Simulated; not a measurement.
# Li2Cl8Gd2, PBE: a self-consistent calculation at fixed positions

Program: an electronic-structure code (development build), plane waves with its own PAW datasets. The cell is strained, with displaced atoms. It was generated, and needn't be a real material.

## Input

Lengths are in Å, energies in eV and positions fractional. Keys for the starting density, mixing and convergence are left out.

```yaml
crystal:
  lattice:
    - [0.039899, 6.517386, -0.013054]
    - [6.417431, 0.039899, -0.052361]
    - [3.281987, 3.291936, -6.738227]
  atoms:
    - { symbol: Li, position: [0.377314, 0.137128, 0.741633] }
    - { symbol: Li, position: [0.617549, 0.876256, 0.248844] }
    - { symbol: Cl, position: [0.868961, 0.666094, 0.093759] }
    - { symbol: Cl, position: [0.159359, 0.042412, 0.585356] }
    - { symbol: Cl, position: [0.540012, 0.239837, 0.089368] }
    - { symbol: Cl, position: [0.737304, 0.381276, 0.594109] }
    - { symbol: Cl, position: [0.134152, 0.326475, 0.906869] }
    - { symbol: Cl, position: [0.835216, 0.952668, 0.406614] }
    - { symbol: Cl, position: [0.457853, 0.760803, 0.907525] }
    - { symbol: Cl, position: [0.252959, 0.608781, 0.412261] }
    - { symbol: Gd, position: [0.873703, 0.613418, 0.751631] }
    - { symbol: Gd, position: [0.127843, 0.373256, 0.251061] }
kpoints:
  mp_grid: { grid: [3, 3, 3], shift: [0.0, 0.5, 0.5] }
magnetization:
  spin_polarized: false
scf:
  occupations: { method: fermi_dirac }
  lower_state_search: "off"
hamiltonian:
  pseudopotentials: { kind: paw }
  xc: pbe
basis:
  ecutwfc: 420
```

## Result

- Free energy: -27719.6117 eV per cell, -2309.9676 eV per atom (its zero depends on the PAW datasets)
- Energy extrapolated to zero smearing: -27718.7596 eV per cell
- Valence electrons: 98
- k-points at the start of the run: 14
- Spin: not polarised

Electrons near each atom are the smooth valence density's integral over a sphere (radii in Å: Li 1.40, Cl 1.28, Gd 1.40). The spheres may overlap, only waves up to 11 Å⁻¹ are summed, and the values aren't ionic charges.

| Atom | Electrons |
|---|---|
| Li 1 | 2.78 |
| Li 2 | 2.76 |
| Cl 3 | 6.23 |
| Cl 4 | 6.24 |
| Cl 5 | 6.25 |
| Cl 6 | 6.25 |
| Cl 7 | 6.24 |
| Cl 8 | 6.23 |
| Cl 9 | 6.23 |
| Cl 10 | 6.25 |
| Gd 11 | 15.65 |
| Gd 12 | 15.66 |

Long-wave Fourier components of the smooth valence density, as its integral over the cell times exp(-iG·r), in electrons:

| h k l | d, Å | Re | Im |
|---|---|---|---|
| 0 0 1 | 6.705 | -0.20 | 0.02 |
| 1 0 1 | 5.870 | -20.3 | 0.09 |
| 1 0 0 | 5.853 | 19.5 | -0.21 |
| 0 1 1 | 5.824 | -17.9 | -0.93 |
| 0 1 0 | 5.752 | -20.8 | -1.27 |
| 1 1 1 | 4.601 | 2.09 | 0.14 |
| 1 -1 0 | 4.544 | 0.89 | -0.10 |
| 1 1 2 | 3.819 | 25.8 | 0.17 |
| 1 -1 -1 | 3.777 | -27.2 | 0.82 |
| 1 1 0 | 3.768 | -26.9 | -0.44 |
| 1 -1 1 | 3.747 | 25.1 | -1.30 |
| 0 1 2 | 3.696 | 5.74 | 0.55 |
| 1 0 2 | 3.693 | -4.03 | 0.02 |
| 1 0 -1 | 3.680 | 4.63 | 0.45 |

This state isn't known to be the ground state.
